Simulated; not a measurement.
# Cl6Cu4Cs2, PBE: a self-consistent calculation at fixed positions

Program: an electronic-structure code (development build), plane waves with its own PAW datasets. The cell is a slab in vacuum. It was generated, and needn't be a real material.

## Input

Lengths are in Å, energies in eV and positions fractional. Keys for the starting density, mixing and convergence are left out.

```yaml
crystal:
  lattice:
    - [7.67197, 0.0, 0.0]
    - [-1.707939, 7.541384, 0.0]
    - [0.0, 0.0, 15.747915]
  atoms:
    - { symbol: Cl, position: [0.577531, 0.838353, 0.334318] }
    - { symbol: Cl, position: [0.358279, 0.19075, 0.139366] }
    - { symbol: Cl, position: [0.797744, 0.630468, 0.142104] }
    - { symbol: Cl, position: [0.173637, 0.416229, 0.323891] }
    - { symbol: Cu, position: [0.825605, 0.844422, 0.037897] }
    - { symbol: Cu, position: [0.151997, 0.186766, 0.231568] }
    - { symbol: Cu, position: [0.165244, 0.168344, 0.045021] }
    - { symbol: Cu, position: [0.834656, 0.86816, 0.230495] }
    - { symbol: Cs, position: [0.661383, 0.327876, 0.321732] }
    - { symbol: Cs, position: [0.298605, 0.707469, 0.138138] }
    - { symbol: Cl, position: [0.076757, 0.907839, 0.319954] }
    - { symbol: Cl, position: [0.84605, 0.107644, 0.145936] }
kpoints:
  mp_grid: { grid: [3, 3, 1], shift: [0.5, 0.5, 0.0] }
magnetization:
  spin_polarized: false
scf:
  occupations: { method: fermi_dirac }
  lower_state_search: "off"
hamiltonian:
  pseudopotentials: { kind: paw }
  xc: pbe
basis:
  ecutwfc: 420
```

## Result

- Free energy: -44326.3549 eV per cell, -3693.8629 eV per atom (its zero depends on the PAW datasets)
- Energy extrapolated to zero smearing: -44326.2238 eV per cell
- Valence electrons: 136
- k-points at the start of the run: 5
- Spin: not polarised

Electrons near each atom are the smooth valence density's integral over a sphere (radii in Å: Cl 1.28, Cu 1.40, Cs 1.40). The spheres may overlap, only waves up to 11 Å⁻¹ are summed, and the values aren't ionic charges.

| Atom | Electrons |
|---|---|
| Cl 1 | 6.14 |
| Cl 2 | 6.38 |
| Cl 3 | 6.23 |
| Cl 4 | 6.19 |
| Cu 5 | 18.11 |
| Cu 6 | 18.54 |
| Cu 7 | 18.33 |
| Cu 8 | 18.55 |
| Cs 9 | 6.67 |
| Cs 10 | 6.68 |
| Cl 11 | 6.19 |
| Cl 12 | 6.19 |

Long-wave Fourier components of the smooth valence density, as its integral over the cell times exp(-iG·r), in electrons:

| h k l | d, Å | Re | Im |
|---|---|---|---|
| 0 0 1 | 15.748 | 45.6 | -95.5 |
| 0 0 2 | 7.874 | -25.0 | -30.9 |
| 0 1 0 | 7.541 | 39.0 | -2.88 |
| 1 0 0 | 7.482 | 35.4 | 1.22 |
| 0 1 1 | 6.802 | 17.3 | -24.3 |
| 0 1 -1 | 6.802 | 24.3 | 24.3 |
| 1 0 1 | 6.758 | 19.4 | -22.6 |
| 1 0 -1 | 6.758 | 18.7 | 22.9 |
| 1 -1 0 | 6.018 | 68.8 | 10.2 |
| 1 -1 1 | 5.621 | 45.9 | -41.2 |
| 1 -1 -1 | 5.621 | 29.4 | 43.5 |
| 0 1 2 | 5.446 | -3.35 | -10.3 |
| 0 1 -2 | 5.446 | -1.14 | 18.0 |
| 1 0 2 | 5.424 | -5.31 | -13.1 |

This state isn't known to be the ground state.
